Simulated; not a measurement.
# Co2Si2Dy, r2SCAN: a self-consistent calculation at fixed positions

Program: an electronic-structure code (development build), plane waves with its own PAW datasets. The cell is a known structure type with other elements put in, then strained and with its atoms displaced. It was generated, and needn't be a real material.

## Input

Lengths are in Å, energies in eV and positions fractional. Keys for the starting density, mixing and convergence are left out.

```yaml
crystal:
  lattice:
    - [-0.007381, 3.865162, 0.018618]
    - [3.868357, -0.007381, 0.027881]
    - [1.898278, 1.907381, -4.487967]
  atoms:
    - { symbol: Co, position: [0.670757, 0.205157, 0.533071] }
    - { symbol: Co, position: [0.246519, 0.750998, 0.512837] }
    - { symbol: Si, position: [0.343042, 0.369758, 0.271114] }
    - { symbol: Si, position: [0.633583, 0.635364, 0.762409] }
    - { symbol: Dy, position: [0.987148, 0.02128, 0.983053] }
kpoints:
  mp_grid: { grid: [5, 5, 4], shift: [0.0, 0.0, 0.5] }
magnetization:
  spin_polarized: false
scf:
  occupations: { method: fermi_dirac }
  lower_state_search: standard
hamiltonian:
  pseudopotentials: { kind: paw }
  xc: r2scan
basis:
  ecutwfc: 500
```

## Result

- Free energy: -22157.2495 eV per cell, -4431.4499 eV per atom (its zero depends on the PAW datasets)
- Energy extrapolated to zero smearing: -22157.0968 eV per cell
- Valence electrons: 62
- k-points at the start of the run: 50
- Spin: not polarised

Electrons near each atom are the smooth valence density's integral over a sphere (radii in Å: Co 1.39, Si 1.40, Dy 1.40). The spheres may overlap, only waves up to 11 Å⁻¹ are summed, and the values aren't ionic charges.

| Atom | Electrons |
|---|---|
| Co 1 | 17.47 |
| Co 2 | 17.42 |
| Si 3 | 4.18 |
| Si 4 | 4.33 |
| Dy 5 | 18.03 |

Long-wave Fourier components of the smooth valence density, as its integral over the cell times exp(-iG·r), in electrons:

| h k l | d, Å | Re | Im |
|---|---|---|---|
| 0 0 1 | 4.511 | -13.6 | 5.97 |
| 0 1 0 | 3.574 | 15.7 | -1.31 |
| 1 0 0 | 3.565 | 5.76 | -0.67 |
| 1 0 1 | 3.540 | 16.0 | 3.26 |
| 0 1 1 | 3.537 | 9.49 | -0.08 |
| 1 -1 0 | 2.739 | -10.7 | -0.28 |
| 1 1 1 | 2.729 | -8.81 | -5.25 |
| 0 1 -1 | 2.391 | 6.42 | -3.71 |
| 1 0 -1 | 2.385 | 17.1 | 2.43 |
| 1 0 2 | 2.362 | 7.96 | 2.95 |
| 0 1 2 | 2.358 | 11.2 | 0.60 |
| 1 1 0 | 2.353 | 28.7 | 7.32 |
| 1 -1 1 | 2.345 | 31.4 | 2.73 |
| 1 -1 -1 | 2.338 | 30.7 | 6.73 |

This state isn't known to be the ground state.
